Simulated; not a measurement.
# S3Se2Pb2, a composed functional: a self-consistent calculation at fixed positions

Program: an electronic-structure code (development build), plane waves with its own PAW datasets. The cell is a known structure type with other elements put in, then strained and with its atoms displaced. It was generated, and needn't be a real material.

## Input

Lengths are in Å, energies in eV and positions fractional. Keys for the starting density, mixing and convergence are left out.

```yaml
crystal:
  lattice:
    - [2.832433, 5.218939, 0.105827]
    - [-3.03641, 5.336706, 0.022299]
    - [0.13881, -3.455832, 4.976493]
  atoms:
    - { symbol: S, position: [0.007141, 0.982229, 0.490104] }
    - { symbol: S, position: [0.494005, 0.998475, 0.497268] }
    - { symbol: S, position: [0.003159, 0.491658, 0.509065] }
    - { symbol: Se, position: [0.293696, 0.272122, 0.840819] }
    - { symbol: Se, position: [0.725879, 0.739145, 0.15173] }
    - { symbol: Pb, position: [0.479278, 0.529977, 0.514532] }
    - { symbol: Pb, position: [0.033759, 0.987709, 0.993078] }
kpoints:
  mp_grid: { grid: [4, 4, 4], shift: [0.5, 0.0, 0.0] }
magnetization:
  spin_polarized: false
scf:
  occupations: { method: fermi_dirac, width: 0.1055 }
  lower_state_search: "off"
hamiltonian:
  pseudopotentials: { kind: paw }
  xc: { exchange: b88, correlation: lda }
basis:
  ecutwfc: 420
```

## Result

- Free energy: -37895.4121 eV per cell, -5413.6303 eV per atom (its zero depends on the PAW datasets)
- Energy extrapolated to zero smearing: -37895.3737 eV per cell
- Valence electrons: 78
- k-points at the start of the run: 32
- Spin: not polarised

Electrons near each atom are the smooth valence density's integral over a sphere (radii in Å: S 1.32, Se 1.40, Pb 1.40). The spheres may overlap, only waves up to 11 Å⁻¹ are summed, and the values aren't ionic charges.

| Atom | Electrons |
|---|---|
| S 1 | 5.43 |
| S 2 | 5.46 |
| S 3 | 5.34 |
| Se 4 | 15.11 |
| Se 5 | 15.08 |
| Pb 6 | 11.91 |
| Pb 7 | 11.84 |

Long-wave Fourier components of the smooth valence density, as its integral over the cell times exp(-iG·r), in electrons:

| h k l | d, Å | Re | Im |
|---|---|---|---|
| 0 0 1 | 5.016 | 1.71 | 1.70 |
| 1 1 -1 | 4.938 | -3.13 | -0.86 |
| 0 1 0 | 4.907 | 1.77 | 3.23 |
| 1 0 0 | 4.834 | -1.45 | -3.64 |
| 1 1 0 | 4.371 | -8.94 | 0.40 |
| 0 1 -1 | 4.312 | -7.19 | 1.00 |
| 1 0 -1 | 4.117 | -8.72 | 2.03 |
| 1 0 1 | 3.070 | 27.5 | -1.20 |
| 1 2 -1 | 3.070 | 33.8 | -5.92 |
| 0 1 1 | 3.032 | 28.6 | -1.94 |
| 1 1 -2 | 3.026 | 25.9 | -3.29 |
| 2 1 -1 | 2.963 | 32.6 | -5.41 |
| 1 -1 0 | 2.932 | 32.6 | -0.67 |
| 1 1 1 | 2.643 | -14.0 | 1.31 |

This state isn't known to be the ground state.
